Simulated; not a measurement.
# SnAs, a composed functional: a self-consistent calculation at fixed positions

Program: an electronic-structure code (development build), plane waves with its own PAW datasets. The cell is a known structure type with other elements put in, at an estimated volume, with no exact symmetry. It was generated, and needn't be a real material.

## Input

Lengths are in Å, energies in eV and positions fractional. Keys for the starting density, mixing and convergence are left out.

```yaml
crystal:
  lattice:
    - [-0.08896915, 2.9462678, 3.08827386]
    - [2.95858795, 0.03926833, 2.96003638]
    - [3.02819345, 2.88763583, -0.03033718]
  atoms:
    - { symbol: Sn, position: [0.986042, 0.980009, 0.993065] }
    - { symbol: As, position: [0.244858, 0.223932, 0.24024] }
kpoints:
  mp_grid: { grid: [3, 3, 3], shift: [0, 0, 0] }
magnetization:
  spin_polarized: false
scf:
  occupations: { method: fermi_dirac }
hamiltonian:
  pseudopotentials: { kind: paw }
  xc: { preset: r2scan0, exx: 0.109 }
basis:
  ecutwfc: 500
```

## Result

The hybrid ran on the mesh above. Its free energy and density were then corrected to a 5×5×5 mesh, by adding the change that an r2SCAN run showed between the two meshes.

- Free energy: -10902.1668 eV per cell, -5451.0834 eV per atom (its zero depends on the PAW datasets)
- Valence electrons: 29
- k-points at the start of the run: 14
- Spin: not polarised

Electrons near each atom are the smooth valence density's integral over a sphere (radii in Å: Sn 1.40, As 1.40). The spheres may overlap, only waves up to 11 Å⁻¹ are summed, and the values aren't ionic charges.

| Atom | Electrons |
|---|---|
| Sn 1 | 12.37 |
| As 2 | 14.25 |

Long-wave Fourier components of the smooth valence density, as its integral over the cell times exp(-iG·r), in electrons:

| h k l | d, Å | Re | Im |
|---|---|---|---|
| 1 0 0 | 3.555 | 9.55 | -10.3 |
| 0 0 1 | 3.462 | 9.75 | -10.6 |
| 1 1 1 | 3.423 | 5.94 | 12.9 |
| 0 1 0 | 3.362 | 10.6 | -9.59 |
| 1 1 0 | 3.035 | -1.90 | -0.24 |
| 0 1 1 | 3.035 | -1.78 | -0.88 |
| 1 0 1 | 2.896 | -1.98 | 0.13 |
| 1 0 -1 | 2.204 | 13.9 | 0.04 |
| 2 1 1 | 2.130 | 12.6 | 4.09 |
| 1 -1 0 | 2.101 | 13.0 | -1.19 |
| 1 2 1 | 2.092 | 12.0 | 5.13 |
| 1 1 2 | 2.090 | 12.4 | 3.97 |
| 0 1 -1 | 2.062 | 12.7 | 1.20 |
| 2 1 0 | 1.867 | 3.03 | 7.85 |

This state isn't known to be the ground state.
